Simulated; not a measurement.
# Sc9Pb6Ta, r2SCAN: a self-consistent calculation at fixed positions

Program: an electronic-structure code (development build), plane waves with its own PAW datasets. The cell is a crystal's, with a point defect. It was generated, and needn't be a real material.

## Input

Lengths are in Å, energies in eV and positions fractional. Keys for the starting density, mixing and convergence are left out.

```yaml
crystal:
  lattice:
    - [8.522016, 0.004975, -0.01252]
    - [-4.256699, 7.36281, -0.043325]
    - [-0.009106, -0.041642, 6.192898]
  atoms:
    - { symbol: Sc, position: [0.368053, 0.686972, 0.979996] }
    - { symbol: Sc, position: [0.694583, 0.345286, 0.543776] }
    - { symbol: Sc, position: [0.681485, 0.337338, 0.984965] }
    - { symbol: Sc, position: [0.34385, 0.676939, 0.514203] }
    - { symbol: Pb, position: [0.597547, 0.002419, 0.268014] }
    - { symbol: Pb, position: [0.606295, 0.579346, 0.738218] }
    - { symbol: Pb, position: [0.012208, 0.619866, 0.250029] }
    - { symbol: Pb, position: [0.398423, 0.008005, 0.755792] }
    - { symbol: Pb, position: [0.38767, 0.366226, 0.241484] }
    - { symbol: Pb, position: [0.998778, 0.372781, 0.742067] }
    - { symbol: Sc, position: [0.214983, 0.996116, 0.24571] }
    - { symbol: Sc, position: [0.224826, 0.228844, 0.76385] }
    - { symbol: Sc, position: [0.983696, 0.220844, 0.241418] }
    - { symbol: Sc, position: [0.768933, 0.011105, 0.7506] }
    - { symbol: Ta, position: [0.775371, 0.773285, 0.280871] }
    - { symbol: Sc, position: [0.009329, 0.758431, 0.741511] }
kpoints:
  mp_grid: { grid: [3, 3, 3], shift: [0.0, 0.0, 0.0] }
magnetization:
  spin_polarized: false
scf:
  occupations: { method: fermi_dirac }
  lower_state_search: "off"
hamiltonian:
  pseudopotentials: { kind: paw }
  xc: r2scan
basis:
  ecutwfc: 500
```

## Result

- Free energy: -100740.3289 eV per cell, -6296.2706 eV per atom (its zero depends on the PAW datasets)
- Energy extrapolated to zero smearing: -100740.1429 eV per cell
- Valence electrons: 196
- k-points at the start of the run: 14
- Spin: not polarised

Electrons near each atom are the smooth valence density's integral over a sphere (radii in Å: Sc 1.40, Pb 1.40, Ta 1.40). The spheres may overlap, only waves up to 11 Å⁻¹ are summed, and the values aren't ionic charges.

| Atom | Electrons |
|---|---|
| Sc 1 | 9.46 |
| Sc 2 | 9.63 |
| Sc 3 | 9.56 |
| Sc 4 | 9.48 |
| Pb 5 | 12.30 |
| Pb 6 | 12.32 |
| Pb 7 | 12.30 |
| Pb 8 | 12.34 |
| Pb 9 | 12.26 |
| Pb 10 | 12.41 |
| Sc 11 | 9.45 |
| Sc 12 | 9.41 |
| Sc 13 | 9.36 |
| Sc 14 | 9.41 |
| Ta 15 | 10.76 |
| Sc 16 | 9.36 |

Long-wave Fourier components of the smooth valence density, as its integral over the cell times exp(-iG·r), in electrons:

| h k l | d, Å | Re | Im |
|---|---|---|---|
| 1 0 0 | 7.380 | -7.86 | 3.53 |
| 1 -1 0 | 7.373 | -9.57 | -2.09 |
| 0 1 0 | 7.365 | -5.99 | -1.86 |
| 0 0 1 | 6.192 | -2.48 | 4.15 |
| 0 1 -1 | 4.771 | -4.33 | 1.55 |
| 1 0 -1 | 4.766 | -0.45 | -0.26 |
| 1 -1 1 | 4.752 | 0.09 | -4.94 |
| 1 -1 -1 | 4.732 | 1.04 | 3.82 |
| 1 0 1 | 4.722 | -2.62 | -7.07 |
| 0 1 1 | 4.709 | 5.68 | -9.88 |
| 2 -1 0 | 4.261 | -6.16 | -3.61 |
| 1 1 0 | 4.256 | -4.23 | -4.65 |
| 1 -2 0 | 4.252 | -10.0 | 4.91 |
| 2 0 0 | 3.690 | -0.38 | 2.41 |

This state isn't known to be the ground state.
